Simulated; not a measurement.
# I6Sb, PBE: a self-consistent calculation at fixed positions

Program: an electronic-structure code (development build), plane waves with its own PAW datasets. The system is an isolated atom, molecule or cluster in a periodic box.

## Input

Lengths are in Å, energies in eV and positions fractional. Keys for the starting density, mixing and convergence are left out.

```yaml
crystal:
  lattice:
    - [14.816377, 0.0, 0.0]
    - [0.0, 14.816377, 0.0]
    - [0.0, 0.0, 14.816377]
  atoms:
    - { symbol: I, position: [0.499973012, 0.654865686, 0.401068002] }
    - { symbol: I, position: [0.634077215, 0.422590529, 0.401068002] }
    - { symbol: I, position: [0.365868809, 0.422590529, 0.401068002] }
    - { symbol: Sb, position: [0.5, 0.5, 0.5] }
    - { symbol: I, position: [0.499973012, 0.344199417, 0.626590406] }
    - { symbol: I, position: [0.365032176, 0.577923664, 0.626590406] }
    - { symbol: I, position: [0.634913848, 0.577923664, 0.626590406] }
kpoints:
  mp_grid: { grid: [1, 1, 1], shift: [0.0, 0.0, 0.0] }
magnetization:
  spin_polarized: false
scf:
  occupations: { method: fermi_dirac, width: 0.0121 }
  lower_state_search: "off"
hamiltonian:
  pseudopotentials: { kind: paw }
  xc: pbe
total_charge: 1
basis:
  ecutwfc: 420
```

## Result

- Free energy: -51555.0012 eV per cell, -7365.0002 eV per atom (its zero depends on the PAW datasets)
- Energy extrapolated to zero smearing: -51554.9781 eV per cell
- Valence electrons: 116
- k-points at the start of the run: 1
- Spin: not polarised

Electrons near each atom are the smooth valence density's integral over a sphere (radii in Å: I 1.40, Sb 1.40). The spheres may overlap, only waves up to 11 Å⁻¹ are summed, and the values aren't ionic charges.

| Atom | Electrons |
|---|---|
| I 1 | 15.01 |
| I 2 | 15.01 |
| I 3 | 15.01 |
| Sb 4 | 12.96 |
| I 5 | 14.93 |
| I 6 | 14.93 |
| I 7 | 14.93 |

Long-wave Fourier components of the smooth valence density, as its integral over the cell times exp(-iG·r), in electrons:

| h k l | d, Å | Re | Im |
|---|---|---|---|
| 0 0 1 | 14.816 | -89.1 | 6.54 |
| 0 1 0 | 14.816 | -91.0 | 0.05 |
| 1 0 0 | 14.816 | -91.0 | -0.01 |
| 0 1 1 | 10.477 | 68.4 | -4.69 |
| 0 1 -1 | 10.477 | 72.9 | 5.01 |
| 1 0 1 | 10.477 | 70.6 | -4.84 |
| 1 0 -1 | 10.477 | 70.6 | 4.86 |
| 1 1 0 | 10.477 | 69.8 | 0.07 |
| 1 -1 0 | 10.477 | 69.8 | -0.05 |
| 1 1 1 | 8.554 | -58.9 | 3.74 |
| 1 1 -1 | 8.554 | -50.7 | -3.13 |
| 1 -1 1 | 8.554 | -50.7 | 3.12 |
| 1 -1 -1 | 8.554 | -58.9 | -3.76 |
| 0 0 2 | 7.408 | 27.4 | -2.52 |

This state isn't known to be the ground state.
